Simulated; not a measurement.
# Sr3As3Na3, r2SCAN: a self-consistent calculation at fixed positions

Program: an electronic-structure code (development build), plane waves with its own PAW datasets. The cell is strained, with displaced atoms. It was generated, and needn't be a real material.

## Input

Lengths are in Å, energies in eV and positions fractional. Keys for the starting density, mixing and convergence are left out.

```yaml
crystal:
  lattice:
    - [3.985208, 6.898412, 0.001143]
    - [-3.965342, 6.886943, -0.00144]
    - [0.001513, -0.000101, 4.667945]
  atoms:
    - { symbol: Sr, position: [0.600267, 0.432401, 0.495774] }
    - { symbol: Sr, position: [0.412319, 0.002384, 0.50002] }
    - { symbol: Sr, position: [0.997986, 0.596092, 0.485338] }
    - { symbol: As, position: [0.015351, 0.980232, 0.493341] }
    - { symbol: As, position: [0.340491, 0.311534, 0.014508] }
    - { symbol: As, position: [0.685647, 0.661743, 0.960875] }
    - { symbol: Na, position: [0.231578, 0.763433, 0.018559] }
    - { symbol: Na, position: [0.760813, 0.994319, 0.97157] }
    - { symbol: Na, position: [0.004632, 0.228982, 0.998553] }
kpoints:
  mp_grid: { grid: [3, 3, 4], shift: [0.0, 0.5, 0.0] }
magnetization:
  spin_polarized: false
scf:
  occupations: { method: fermi_dirac }
  lower_state_search: "off"
hamiltonian:
  pseudopotentials: { kind: paw }
  xc: r2scan
basis:
  ecutwfc: 500
```

## Result

- Free energy: -29734.1876 eV per cell, -3303.7986 eV per atom (its zero depends on the PAW datasets)
- Energy extrapolated to zero smearing: -29734.1875 eV per cell
- Valence electrons: 102
- k-points at the start of the run: 19
- Spin: not polarised

Electrons near each atom are the smooth valence density's integral over a sphere (radii in Å: Sr 1.40, As 1.40, Na 1.40). The spheres may overlap, only waves up to 11 Å⁻¹ are summed, and the values aren't ionic charges.

| Atom | Electrons |
|---|---|
| Sr 1 | 7.97 |
| Sr 2 | 8.00 |
| Sr 3 | 8.01 |
| As 4 | 14.08 |
| As 5 | 14.02 |
| As 6 | 14.08 |
| Na 7 | 8.33 |
| Na 8 | 8.32 |
| Na 9 | 8.32 |

Long-wave Fourier components of the smooth valence density, as the integral over the cell of the density times exp(-iG·r), in electrons:

| h k l | d, Å | Re | Im |
|---|---|---|---|
| 1 0 0 | 6.896 | 5.25 | 0.13 |
| 1 1 0 | 6.893 | 1.36 | -0.60 |
| 0 1 0 | 6.879 | 5.26 | 2.14 |
| 0 0 1 | 4.668 | 14.9 | 1.16 |
| 2 1 0 | 3.983 | 23.7 | -3.36 |
| 1 -1 0 | 3.975 | 23.0 | -5.57 |
| 1 2 0 | 3.974 | 19.8 | 6.82 |
| 1 0 1 | 3.866 | -15.7 | -0.33 |
| 1 1 -1 | 3.865 | -15.1 | 2.99 |
| 1 1 1 | 3.865 | -10.4 | -1.05 |
| 1 0 -1 | 3.865 | -4.41 | 2.48 |
| 0 1 -1 | 3.864 | -6.82 | -3.40 |
| 0 1 1 | 3.861 | -11.4 | -2.99 |
| 2 0 0 | 3.448 | 1.24 | -1.35 |

This state isn't known to be the ground state.
